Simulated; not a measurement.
# Tl2Cl6, r2SCAN: a self-consistent calculation at fixed positions

Program: an electronic-structure code (development build), plane waves with its own PAW datasets. The cell is a known structure type with other elements put in, then strained and with its atoms displaced. It was generated, and needn't be a real material.

## Input

Lengths are in Å, energies in eV and positions fractional. Keys for the starting density, mixing and convergence are left out.

```yaml
crystal:
  lattice:
    - [6.658566, -0.022925, -0.04515]
    - [-3.349137, 5.673813, -0.017703]
    - [-3.375895, 1.857715, 5.873737]
  atoms:
    - { symbol: Tl, position: [0.001054, 0.005503, 0.983584] }
    - { symbol: Tl, position: [0.482182, 0.503554, 0.485512] }
    - { symbol: Cl, position: [0.877857, 0.791291, 0.723063] }
    - { symbol: Cl, position: [0.267293, 0.366356, 0.75234] }
    - { symbol: Cl, position: [0.65587, 0.151896, 0.72536] }
    - { symbol: Cl, position: [0.157919, 0.287289, 0.239531] }
    - { symbol: Cl, position: [0.742113, 0.633583, 0.240578] }
    - { symbol: Cl, position: [0.360586, 0.835763, 0.284992] }
kpoints:
  mp_grid: { grid: [4, 4, 3], shift: [0.0, 0.0, 0.5] }
magnetization:
  spin_polarized: false
scf:
  occupations: { method: gaussian, width: 0.035 }
  lower_state_search: "off"
hamiltonian:
  pseudopotentials: { kind: paw }
  xc: r2scan
basis:
  ecutwfc: 500
```

## Result

- Free energy: -29423.2825 eV per cell, -3677.9103 eV per atom (its zero depends on the PAW datasets)
- Energy extrapolated to zero smearing: -29423.2825 eV per cell
- Valence electrons: 68
- k-points at the start of the run: 26
- Spin: not polarised

Electrons near each atom are the smooth valence density's integral over a sphere (radii in Å: Tl 1.40, Cl 1.28). The spheres may overlap, only waves up to 11 Å⁻¹ are summed, and the values aren't ionic charges.

| Atom | Electrons |
|---|---|
| Tl 1 | 11.23 |
| Tl 2 | 11.45 |
| Cl 3 | 6.25 |
| Cl 4 | 6.27 |
| Cl 5 | 6.25 |
| Cl 6 | 6.31 |
| Cl 7 | 6.21 |
| Cl 8 | 6.32 |

Long-wave Fourier components of the smooth valence density, as the integral over the cell of the density times exp(-iG·r), in electrons:

| h k l | d, Å | Re | Im |
|---|---|---|---|
| 0 0 1 | 5.864 | -2.37 | 0.14 |
| 1 -1 -1 | 5.479 | 1.02 | -1.79 |
| 0 1 0 | 5.412 | -1.27 | 0.11 |
| 1 0 0 | 5.411 | -0.46 | -1.60 |
| 1 0 -1 | 4.838 | 25.8 | -2.28 |
| 1 -1 0 | 4.807 | 25.2 | 3.41 |
| 0 1 1 | 4.730 | 23.8 | 2.95 |
| 1 -1 -2 | 3.503 | 11.3 | -0.91 |
| 0 1 -1 | 3.497 | 9.06 | -5.36 |
| 1 0 1 | 3.455 | 11.2 | 2.74 |
| 2 -1 -1 | 3.329 | 2.82 | 1.75 |
| 1 -2 -1 | 3.294 | 4.41 | -0.86 |
| 1 1 0 | 3.274 | 6.57 | 2.62 |
| 1 0 -2 | 3.023 | -2.97 | 0.73 |

This state isn't known to be the ground state.
